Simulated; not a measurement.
# PtSnHf, r2SCAN: a self-consistent calculation at fixed positions

Program: an electronic-structure code (development build), plane waves with its own PAW datasets. The cell matches entry 1522662 of the Crystallography Open Database, at 0.998 times its volume per atom.

## Input

Lengths are in Å, energies in eV and positions fractional. Keys for the starting density, mixing and convergence are left out.

```yaml
crystal:
  lattice:
    - [0.0, 3.152569, 3.152569]
    - [3.152569, 0.0, 3.152569]
    - [3.152569, 3.152569, 0.0]
  atoms:
    - { symbol: Pt, position: [0.5, 0.5, 0.5] }
    - { symbol: Sn, position: [0.0, 0.0, 0.0] }
    - { symbol: Hf, position: [0.25, 0.25, 0.25] }
kpoints:
  mp_grid: { grid: [5, 5, 5], shift: [0.0, 0.0, 0.0] }
magnetization:
  spin_polarized: false
scf:
  occupations: { method: gaussian, width: 0.1102 }
  lower_state_search: "off"
hamiltonian:
  pseudopotentials: { kind: paw }
  xc: r2scan
basis:
  ecutwfc: 500
```

## Result

- Free energy: -34309.1843 eV per cell, -11436.3948 eV per atom (its zero depends on the PAW datasets)
- Energy extrapolated to zero smearing: -34309.1795 eV per cell
- Valence electrons: 58
- k-points at the start of the run: 10
- Spin: not polarised

Electrons near each atom are the smooth valence density's integral over a sphere (radii in Å: Pt 1.40, Sn 1.40, Hf 1.40). The spheres may overlap, only waves up to 11 Å⁻¹ are summed, and the values aren't ionic charges.

| Atom | Electrons |
|---|---|
| Pt 1 | 17.10 |
| Sn 2 | 12.54 |
| Hf 3 | 24.26 |

Long-wave Fourier components of the smooth valence density, as its integral over the cell times exp(-iG·r), in electrons:

| h k l | d, Å | Re | Im |
|---|---|---|---|
| 0 0 1 | 3.640 | -3.22 | -19.4 |
| 0 1 0 | 3.640 | -3.22 | -19.4 |
| 1 0 0 | 3.640 | -3.22 | -19.4 |
| 1 1 1 | 3.640 | -3.22 | 19.4 |
| 0 1 1 | 3.153 | 1.92 | 0.00 |
| 1 0 1 | 3.153 | 1.92 | 0.00 |
| 1 1 0 | 3.153 | 1.92 | 0.00 |
| 0 1 -1 | 2.229 | 27.2 | 0.00 |
| 1 0 -1 | 2.229 | 27.2 | 0.00 |
| 1 1 2 | 2.229 | 27.2 | 0.00 |
| 1 2 1 | 2.229 | 27.2 | 0.00 |
| 1 -1 0 | 2.229 | 27.2 | 0.00 |
| 2 1 1 | 2.229 | 27.2 | 0.00 |
| 0 1 2 | 1.901 | -0.93 | 11.3 |

This state isn't known to be the ground state.
